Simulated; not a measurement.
# PbCs2Cl6, r2SCAN: a self-consistent calculation at fixed positions

Program: an electronic-structure code (development build), plane waves with its own PAW datasets. The cell is disordered. It was generated, and needn't be a real material.

## Input

Lengths are in Å, energies in eV and positions fractional. Keys for the starting density, mixing and convergence are left out.

```yaml
crystal:
  lattice:
    - [6.558989, 1.022532, -0.353399]
    - [0.013909, 6.59412, 0.931633]
    - [0.068056, 0.166129, 7.434673]
  atoms:
    - { symbol: Pb, position: [0.52045, 0.981583, 0.316976] }
    - { symbol: Cs, position: [0.186141, 0.567932, 0.501306] }
    - { symbol: Cs, position: [0.979445, 0.193734, 0.08608] }
    - { symbol: Cl, position: [0.416629, 0.77358, 0.88908] }
    - { symbol: Cl, position: [0.459835, 0.164869, 0.875149] }
    - { symbol: Cl, position: [0.465811, 0.427474, 0.127235] }
    - { symbol: Cl, position: [0.146323, 0.042783, 0.668938] }
    - { symbol: Cl, position: [0.676881, 0.680353, 0.644527] }
    - { symbol: Cl, position: [0.762463, 0.721008, 0.093927] }
kpoints:
  mp_grid: { grid: [3, 3, 3], shift: [0.5, 0.0, 0.5] }
magnetization:
  spin_polarized: false
scf:
  occupations: { method: fermi_dirac }
  lower_state_search: "off"
hamiltonian:
  pseudopotentials: { kind: paw }
  xc: r2scan
basis:
  ecutwfc: 500
```

## Result

- Free energy: -29801.3824 eV per cell, -3311.2647 eV per atom (its zero depends on the PAW datasets)
- Energy extrapolated to zero smearing: -29801.2561 eV per cell
- Valence electrons: 74
- k-points at the start of the run: 14
- Spin: not polarised

Electrons near each atom are the smooth valence density's integral over a sphere (radii in Å: Pb 1.40, Cs 1.40, Cl 1.28). The spheres may overlap, only waves up to 11 Å⁻¹ are summed, and the values aren't ionic charges.

| Atom | Electrons |
|---|---|
| Pb 1 | 11.70 |
| Cs 2 | 6.67 |
| Cs 3 | 6.67 |
| Cl 4 | 6.04 |
| Cl 5 | 6.11 |
| Cl 6 | 6.14 |
| Cl 7 | 6.13 |
| Cl 8 | 6.16 |
| Cl 9 | 6.15 |

Long-wave Fourier components of the smooth valence density, as the integral over the cell of the density times exp(-iG·r), in electrons:

| h k l | d, Å | Re | Im |
|---|---|---|---|
| 0 0 1 | 7.323 | 5.94 | -3.59 |
| 1 0 0 | 6.561 | -17.9 | -2.93 |
| 0 1 0 | 6.492 | 8.45 | 5.87 |
| 0 1 1 | 5.328 | -3.26 | -7.76 |
| 1 0 -1 | 5.055 | -10.6 | 0.60 |
| 1 1 0 | 5.022 | -12.3 | -6.89 |
| 1 0 1 | 4.734 | 2.41 | 9.38 |
| 0 1 -1 | 4.493 | 2.60 | -4.80 |
| 1 1 1 | 4.307 | 11.7 | 2.42 |
| 1 -1 0 | 4.293 | 2.56 | 4.06 |
| 1 1 -1 | 3.994 | -2.94 | -8.20 |
| 1 -1 -1 | 3.983 | 0.80 | -7.17 |
| 0 0 2 | 3.661 | -0.77 | -5.44 |
| 1 -1 1 | 3.475 | 11.2 | 4.60 |

This state isn't known to be the ground state.
